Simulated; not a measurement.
# GeS4SrLi2, PBE: a self-consistent calculation at fixed positions

Program: an electronic-structure code (development build), plane waves with its own PAW datasets. The cell matches entry 1550651 of the Crystallography Open Database, at 0.977 times its volume per atom.

## Input

Lengths are in Å, energies in eV and positions fractional. Keys for the starting density, mixing and convergence are left out.

```yaml
crystal:
  lattice:
    - [-3.245288, 3.245288, 3.845036]
    - [3.245288, -3.245288, 3.845036]
    - [3.245288, 3.245288, -3.845036]
  atoms:
    - { symbol: Ge, position: [0.5, 0.5, 0.0] }
    - { symbol: S, position: [0.14205, 0.53335, 0.0] }
    - { symbol: S, position: [0.46665, 0.46665, 0.6087] }
    - { symbol: S, position: [0.53335, 0.14205, 0.0] }
    - { symbol: S, position: [0.85795, 0.85795, 0.3913] }
    - { symbol: Sr, position: [0.0, 0.0, 0.0] }
    - { symbol: Li, position: [0.75, 0.25, 0.5] }
    - { symbol: Li, position: [0.25, 0.75, 0.5] }
kpoints:
  mp_grid: { grid: [4, 4, 4], shift: [0.5, 0.5, 0.5] }
magnetization:
  spin_polarized: false
scf:
  occupations: { method: methfessel_paxton, width: 0.2805 }
  lower_state_search: "off"
hamiltonian:
  pseudopotentials: { kind: paw }
  xc: pbe
basis:
  ecutwfc: 420
```

## Result

- Free energy: -11866.7897 eV per cell, -1483.3487 eV per atom (its zero depends on the PAW datasets)
- Energy extrapolated to zero smearing: -11866.7897 eV per cell
- Valence electrons: 54
- k-points at the start of the run: 11
- Spin: not polarised

Electrons near each atom are the smooth valence density's integral over a sphere (radii in Å: Ge 1.40, S 1.32, Sr 1.40, Li 1.40). The spheres may overlap, only waves up to 11 Å⁻¹ are summed, and the values aren't ionic charges.

| Atom | Electrons |
|---|---|
| Ge 1 | 13.54 |
| S 2 | 5.45 |
| S 3 | 5.45 |
| S 4 | 5.45 |
| S 5 | 5.45 |
| Sr 6 | 8.00 |
| Li 7 | 2.88 |
| Li 8 | 2.88 |

Long-wave Fourier components of the smooth valence density, as its integral over the cell times exp(-iG·r), in electrons:

| h k l | d, Å | Re | Im |
|---|---|---|---|
| 1 0 -1 | 4.960 | -7.89 | 0.00 |
| 0 1 0 | 4.960 | -7.89 | 0.00 |
| 0 1 -1 | 4.960 | -7.89 | 0.00 |
| 1 0 0 | 4.960 | -7.89 | 0.00 |
| 0 0 1 | 4.590 | 15.6 | 0.00 |
| 1 -1 0 | 4.590 | 15.6 | 0.00 |
| 1 1 -1 | 3.845 | 5.70 | 0.00 |
| 1 -1 1 | 3.245 | 9.43 | 0.00 |
| 1 -1 -1 | 3.245 | 9.43 | 0.00 |
| 0 2 -1 | 2.947 | 17.2 | -8.28 |
| 1 1 0 | 2.947 | 17.2 | 8.28 |
| 1 1 -2 | 2.947 | 17.2 | 8.28 |
| 2 0 -1 | 2.947 | 17.2 | -8.28 |
| 2 -1 0 | 2.716 | -3.74 | 4.59 |

This state isn't known to be the ground state.
